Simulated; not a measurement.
# Au2Br6Cs2, r2SCAN: a self-consistent calculation at fixed positions

Program: an electronic-structure code (development build), plane waves with its own PAW datasets. The cell matches entry 2206091 of the Crystallography Open Database, at 1.029 times its volume per atom.

## Input

Lengths are in Å, energies in eV and positions fractional. Keys for the starting density, mixing and convergence are left out.

```yaml
crystal:
  lattice:
    - [0.0, 7.832789, 0.0]
    - [7.832789, 0.0, 0.0]
    - [3.916395, 3.916395, -5.707573]
  atoms:
    - { symbol: Au, position: [0.0, 0.0, 0.0] }
    - { symbol: Au, position: [0.5, 0.5, 0.0] }
    - { symbol: Br, position: [0.222, 0.222, 0.0] }
    - { symbol: Br, position: [0.222, 0.778, 0.0] }
    - { symbol: Br, position: [0.778, 0.778, 0.0] }
    - { symbol: Br, position: [0.778, 0.222, 0.0] }
    - { symbol: Br, position: [0.7122, 0.7122, 0.5756] }
    - { symbol: Br, position: [0.2878, 0.2878, 0.4244] }
    - { symbol: Cs, position: [0.75, 0.25, 0.5] }
    - { symbol: Cs, position: [0.25, 0.75, 0.5] }
kpoints:
  mp_grid: { grid: [3, 3, 3], shift: [0.0, 0.0, 0.5] }
magnetization:
  spin_polarized: false
scf:
  occupations: { method: gaussian, width: 0.0195 }
  lower_state_search: "off"
hamiltonian:
  pseudopotentials: { kind: paw }
  xc: r2scan
basis:
  ecutwfc: 500
```

## Result

- Free energy: -54466.4393 eV per cell, -5446.6439 eV per atom (its zero depends on the PAW datasets)
- Energy extrapolated to zero smearing: -54466.4393 eV per cell
- Valence electrons: 98
- k-points at the start of the run: 6
- Spin: not polarised

Electrons near each atom are the smooth valence density's integral over a sphere (radii in Å: Au 1.40, Br 1.40, Cs 1.40). The spheres may overlap, only waves up to 11 Å⁻¹ are summed, and the values aren't ionic charges.

| Atom | Electrons |
|---|---|
| Au 1 | 17.92 |
| Au 2 | 17.83 |
| Br 3 | 6.11 |
| Br 4 | 6.11 |
| Br 5 | 6.11 |
| Br 6 | 6.11 |
| Br 7 | 6.15 |
| Br 8 | 6.15 |
| Cs 9 | 6.67 |
| Cs 10 | 6.67 |

Long-wave Fourier components of the smooth valence density, as its integral over the cell times exp(-iG·r), in electrons:

| h k l | d, Å | Re | Im |
|---|---|---|---|
| 0 1 0 | 6.458 | 1.25 | 0.00 |
| 1 0 0 | 6.458 | 1.25 | 0.00 |
| 0 1 1 | 6.458 | 1.25 | 0.00 |
| 1 0 1 | 6.458 | 1.25 | 0.00 |
| 0 0 1 | 5.708 | 32.3 | 0.00 |
| 1 1 1 | 5.539 | 31.6 | 0.00 |
| 1 -1 0 | 5.539 | 31.6 | 0.00 |
| 1 1 0 | 3.975 | 30.3 | 0.00 |
| 1 -1 1 | 3.975 | 30.3 | 0.00 |
| 1 -1 -1 | 3.975 | 30.3 | 0.00 |
| 1 1 2 | 3.975 | 30.3 | 0.00 |
| 0 2 1 | 3.916 | 29.8 | 0.00 |
| 2 0 1 | 3.916 | 29.8 | 0.00 |
| 0 1 2 | 3.423 | 7.05 | 0.00 |

This state isn't known to be the ground state.
